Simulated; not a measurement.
# YTe, r2SCAN: a self-consistent calculation at fixed positions

Program: an electronic-structure code (development build), plane waves with its own PAW datasets. The cell matches entry 9008769 of the Crystallography Open Database, at 1.030 times its volume per atom.

## Input

Lengths are in Å, energies in eV and positions fractional. Keys for the starting density, mixing and convergence are left out.

```yaml
crystal:
  lattice:
    - [0.0, 3.07801171, 3.07801171]
    - [3.07801171, 0.0, 3.07801171]
    - [3.07801171, 3.07801171, 0.0]
  atoms:
    - { symbol: "Y", position: [0.0, 0.0, 0.0] }
    - { symbol: Te, position: [0.5, 0.5, 0.5] }
kpoints:
  mp_grid: { grid: [5, 5, 5], shift: [0.0, 0.0, 0.0] }
magnetization:
  spin_polarized: false
scf:
  occupations: { method: fermi_dirac }
  lower_state_search: "off"
hamiltonian:
  pseudopotentials: { kind: paw }
  xc: r2scan
basis:
  ecutwfc: 500
```

## Result

- Free energy: -10857.6415 eV per cell, -5428.8207 eV per atom (its zero depends on the PAW datasets)
- Energy extrapolated to zero smearing: -10857.6197 eV per cell
- Valence electrons: 27
- k-points at the start of the run: 10
- Spin: not polarised

Electrons near each atom are the smooth valence density's integral over a sphere (radii in Å: Y 1.40, Te 1.40). The spheres may overlap, only waves up to 11 Å⁻¹ are summed, and the values aren't ionic charges.

| Atom | Electrons |
|---|---|
| Y 1 | 8.84 |
| Te 2 | 14.31 |

Long-wave Fourier components of the smooth valence density, as its integral over the cell times exp(-iG·r), in electrons:

| h k l | d, Å | Re | Im |
|---|---|---|---|
| 0 0 1 | 3.554 | -4.59 | 0.00 |
| 0 1 0 | 3.554 | -4.59 | 0.00 |
| 1 0 0 | 3.554 | -4.59 | 0.00 |
| 1 1 1 | 3.554 | -4.59 | 0.00 |
| 0 1 1 | 3.078 | 14.9 | 0.00 |
| 1 0 1 | 3.078 | 14.9 | 0.00 |
| 1 1 0 | 3.078 | 14.9 | 0.00 |
| 1 2 1 | 2.176 | 9.99 | 0.00 |
| 2 1 1 | 2.176 | 9.99 | 0.00 |
| 0 1 -1 | 2.176 | 9.99 | 0.00 |
| 1 0 -1 | 2.176 | 9.99 | 0.00 |
| 1 1 2 | 2.176 | 9.99 | 0.00 |
| 1 -1 0 | 2.176 | 9.99 | 0.00 |
| 0 1 2 | 1.856 | -2.89 | 0.00 |

This state isn't known to be the ground state.
